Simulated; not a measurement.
# V2Cl8O2, a composed functional: a self-consistent calculation at fixed positions

Program: an electronic-structure code (development build), plane waves with its own PAW datasets. The cell is a known structure type with other elements put in, at an estimated volume. It was generated, and needn't be a real material.

## Input

Lengths are in Å, energies in eV and positions fractional. Keys for the starting density, mixing and convergence are left out.

```yaml
crystal:
  lattice:
    - [6.120428, 0.0, 0.0]
    - [-0.096812, 6.847689, 0.0]
    - [-2.153681, -1.776147, 6.58273]
  atoms:
    - { symbol: V, position: [0.078, 0.269, 0.214] }
    - { symbol: V, position: [0.922, 0.731, 0.786] }
    - { symbol: Cl, position: [0.372, 0.272, 0.515] }
    - { symbol: Cl, position: [0.628, 0.728, 0.485] }
    - { symbol: Cl, position: [0.826, 0.116, 0.331] }
    - { symbol: Cl, position: [0.174, 0.884, 0.669] }
    - { symbol: O, position: [0.006, 0.516, 0.283] }
    - { symbol: O, position: [0.994, 0.484, 0.717] }
    - { symbol: Cl, position: [0.808, 0.139, 0.887] }
    - { symbol: Cl, position: [0.192, 0.861, 0.113] }
    - { symbol: Cl, position: [0.336, 0.314, 0.065] }
    - { symbol: Cl, position: [0.664, 0.686, 0.935] }
kpoints:
  mp_grid: { grid: [3, 3, 3], shift: [0.0, 0.0, 0.0] }
magnetization:
  spin_polarized: false
scf:
  occupations: { method: fermi_dirac }
  lower_state_search: "off"
hamiltonian:
  pseudopotentials: { kind: paw }
  xc: { exchange: rpbe, correlation: pbe }
basis:
  ecutwfc: 420
```

## Result

- Free energy: -15644.2673 eV per cell, -1303.6889 eV per atom (its zero depends on the PAW datasets)
- Energy extrapolated to zero smearing: -15644.0350 eV per cell
- Valence electrons: 94
- k-points at the start of the run: 14
- Spin: not polarised

Electrons near each atom are the smooth valence density's integral over a sphere (radii in Å: V 1.40, Cl 1.28, O 0.95). The spheres may overlap, only waves up to 11 Å⁻¹ are summed, and the values aren't ionic charges.

| Atom | Electrons |
|---|---|
| V 1 | 12.77 |
| V 2 | 12.77 |
| Cl 3 | 6.09 |
| Cl 4 | 6.09 |
| Cl 5 | 6.09 |
| Cl 6 | 6.09 |
| O 7 | 5.46 |
| O 8 | 5.46 |
| Cl 9 | 6.15 |
| Cl 10 | 6.15 |
| Cl 11 | 6.16 |
| Cl 12 | 6.16 |

Long-wave Fourier components of the smooth valence density, as its integral over the cell times exp(-iG·r), in electrons:

| h k l | d, Å | Re | Im |
|---|---|---|---|
| 0 1 0 | 6.611 | -3.64 | 0.00 |
| 0 0 1 | 6.583 | 5.10 | 0.00 |
| 1 0 0 | 5.810 | 26.1 | 0.00 |
| 0 1 -1 | 5.425 | 24.5 | 0.00 |
| 1 0 -1 | 5.251 | 16.4 | 0.00 |
| 1 -1 0 | 4.585 | 7.88 | 0.00 |
| 1 1 -1 | 4.380 | 14.0 | 0.00 |
| 1 1 0 | 4.173 | -14.9 | 0.00 |
| 0 1 1 | 4.155 | -20.7 | 0.00 |
| 1 -1 -1 | 3.887 | -17.0 | 0.00 |
| 1 0 1 | 3.803 | -5.83 | 0.00 |
| 1 -1 1 | 3.649 | 20.6 | 0.00 |
| 1 0 -2 | 3.351 | -9.27 | 0.00 |
| 0 2 -1 | 3.321 | -7.17 | 0.00 |

This state isn't known to be the ground state.
